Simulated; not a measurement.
# Os2Cl2F2, HSE06: a self-consistent calculation at fixed positions

Program: an electronic-structure code (development build), plane waves with its own PAW datasets. The cell is a known structure type with other elements put in, then strained and with its atoms displaced. It was generated, and needn't be a real material.

## Input

Lengths are in Å, energies in eV and positions fractional. Keys for the starting density, mixing and convergence are left out.

```yaml
crystal:
  lattice:
    - [3.586174, 0.155171, 0.067215]
    - [0.155171, 3.677366, 0.144884]
    - [0.117686, 0.253677, 6.54973]
  atoms:
    - { symbol: Os, position: [0.236612, 0.297958, 0.219654], spin: 2.0 }
    - { symbol: Os, position: [0.728085, 0.818938, 0.823613], spin: -2.0 }
    - { symbol: Cl, position: [0.247311, 0.258794, 0.595103] }
    - { symbol: Cl, position: [0.746719, 0.734307, 0.365176] }
    - { symbol: F, position: [0.75099, 0.289712, 0.969976] }
    - { symbol: F, position: [0.299733, 0.781929, 0.015739] }
kpoints:
  mp_grid: { grid: [5, 5, 3], shift: [0, 0, 0] }
magnetization:
  spin_polarized: true
scf:
  occupations: { method: fermi_dirac }
hamiltonian:
  pseudopotentials: { kind: paw }
  xc: hse06
basis:
  ecutwfc: 420
```

## Result

- Free energy: -26538.7891 eV per cell, -4423.1315 eV per atom (its zero depends on the PAW datasets)
- Energy extrapolated to zero smearing: -26538.7886 eV per cell
- Valence electrons: 60
- k-points at the start of the run: 38
- Spin: collinear
- Total spin moment of the cell: about 0.0 μB

Electrons near each atom are the smooth valence density's integral over a sphere (radii in Å: Os 1.40, Cl 1.28, F 0.96). The spheres may overlap, only waves up to 11 Å⁻¹ are summed, and the values aren't ionic charges. The spin moments are the program's own, from other spheres that don't overlap.

| Atom | Electrons | Spin moment, μB |
|---|---|---|
| Os 1 | 14.38 | 2.32 |
| Os 2 | 14.59 | -1.99 |
| Cl 3 | 6.31 | -0.04 |
| Cl 4 | 6.33 | 0.18 |
| F 5 | 6.83 | -0.08 |
| F 6 | 6.85 | -0.05 |

Long-wave Fourier components of the smooth valence density, as its integral over the cell times exp(-iG·r), in electrons:

| h k l | d, Å | Re | Im |
|---|---|---|---|
| 0 0 1 | 6.532 | 12.9 | -1.79 |
| 0 1 0 | 3.659 | 0.38 | -0.40 |
| 1 0 0 | 3.575 | -2.33 | 0.30 |
| 0 1 1 | 3.301 | -9.02 | 9.44 |
| 0 0 2 | 3.266 | -3.31 | 5.31 |
| 1 0 1 | 3.179 | -16.4 | 1.56 |
| 1 0 -1 | 3.095 | 12.0 | 4.84 |
| 0 1 -1 | 3.094 | 11.4 | -3.23 |
| 1 1 0 | 2.671 | -12.0 | 0.09 |
| 1 1 1 | 2.543 | 7.54 | -0.63 |
| 0 1 2 | 2.534 | -10.4 | 4.15 |
| 1 -1 0 | 2.457 | 8.12 | 5.94 |
| 1 0 2 | 2.450 | -17.0 | 0.36 |
| 1 1 -1 | 2.406 | 8.33 | -3.77 |

This state isn't known to be the ground state.
